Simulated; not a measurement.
# O4ClBi2Cr, LDA with spin-orbit coupling: a self-consistent calculation at fixed positions

Program: an electronic-structure code (development build), plane waves with its own PAW datasets. The cell is a known structure type with other elements put in, then strained and with its atoms displaced. It was generated, and needn't be a real material.

## Input

Lengths are in Å, energies in eV and positions fractional. Keys for the starting density, mixing and convergence are left out.

```yaml
crystal:
  lattice:
    - [3.78766, -0.014606, -0.016127]
    - [-0.014606, 3.818904, 0.0199]
    - [-0.037199, 0.045901, 8.729094]
  atoms:
    - { symbol: O, position: [0.491735, 0.988176, 0.818704] }
    - { symbol: O, position: [0.0331, 0.499489, 0.843579] }
    - { symbol: O, position: [0.533216, 0.978296, 0.14195] }
    - { symbol: O, position: [0.98957, 0.551273, 0.167944] }
    - { symbol: Cl, position: [0.004211, 0.975237, 0.49339] }
    - { symbol: Bi, position: [0.479855, 0.512968, 0.721092] }
    - { symbol: Bi, position: [0.490309, 0.501521, 0.307546] }
    - { symbol: Cr, position: [0.988492, 0.033365, 0.997696], spin: 3, spin_axis: [-0.00426, 0.00526, 0.99998] }
kpoints:
  mp_grid: { grid: [5, 5, 2], shift: [0.5, 0.5, 0.0] }
magnetization:
  noncollinear: true
  spin_orbit: true
scf:
  occupations: { method: fermi_dirac }
hamiltonian:
  pseudopotentials: { kind: paw_fr }
  xc: lda
total_charge: 2
basis:
  ecutwfc: 420
```

## Result

- Free energy: -30853.3498 eV per cell, -3856.6687 eV per atom (its zero depends on the PAW datasets)
- Energy extrapolated to zero smearing: -30853.2730 eV per cell
- Valence electrons: 73
- k-points at the start of the run: 50
- Spin: spinor wavefunctions
- Total spin moment of the cell: about (-1.4, -0.5, 0.1) μB

Electrons near each atom are the smooth valence density's integral over a sphere (radii in Å: O 0.95, Cl 1.28, Bi 1.40, Cr 1.40). The spheres may overlap, only waves up to 11 Å⁻¹ are summed, and the values aren't ionic charges. The spin moments are the program's own, under a smooth weight round each atom that overlaps its neighbours', so an atom can show some of a neighbour's spin and they needn't add up to the total.

| Atom | Electrons | Spin moment (x, y, z), μB |
|---|---|---|
| O 1 | 5.55 | 0.16, 0.06, -0.01 |
| O 2 | 5.54 | 0.11, 0.04, -0.01 |
| O 3 | 5.38 | 0.27, 0.09, -0.01 |
| O 4 | 5.41 | 0.30, 0.10, -0.02 |
| Cl 5 | 5.97 | 0.07, 0.03, -0.01 |
| Bi 6 | 12.89 | 0.04, 0.01, 0.00 |
| Bi 7 | 12.50 | 0.02, 0.01, 0.00 |
| Cr 8 | 12.48 | -2.29, -0.79, 0.14 |

Long-wave Fourier components of the smooth valence density, as its integral over the cell times exp(-iG·r), in electrons:

| h k l | d, Å | Re | Im |
|---|---|---|---|
| 0 0 1 | 8.729 | 11.5 | 1.11 |
| 0 0 2 | 4.364 | -10.9 | 3.13 |
| 0 1 0 | 3.819 | -4.36 | 2.00 |
| 1 0 0 | 3.788 | -4.19 | -1.07 |
| 0 1 1 | 3.512 | 11.5 | -1.36 |
| 1 0 -1 | 3.485 | 7.96 | 2.72 |
| 0 1 -1 | 3.485 | 9.62 | -1.78 |
| 1 0 1 | 3.464 | 13.2 | -0.05 |
| 0 0 3 | 2.909 | -0.11 | -5.19 |
| 0 1 2 | 2.889 | 26.2 | -6.06 |
| 1 0 -2 | 2.873 | 22.3 | 2.57 |
| 0 1 -2 | 2.859 | 22.6 | 0.14 |
| 1 0 2 | 2.849 | 26.2 | 1.21 |
| 1 -1 0 | 2.699 | 9.13 | 4.54 |

This state isn't known to be the ground state.
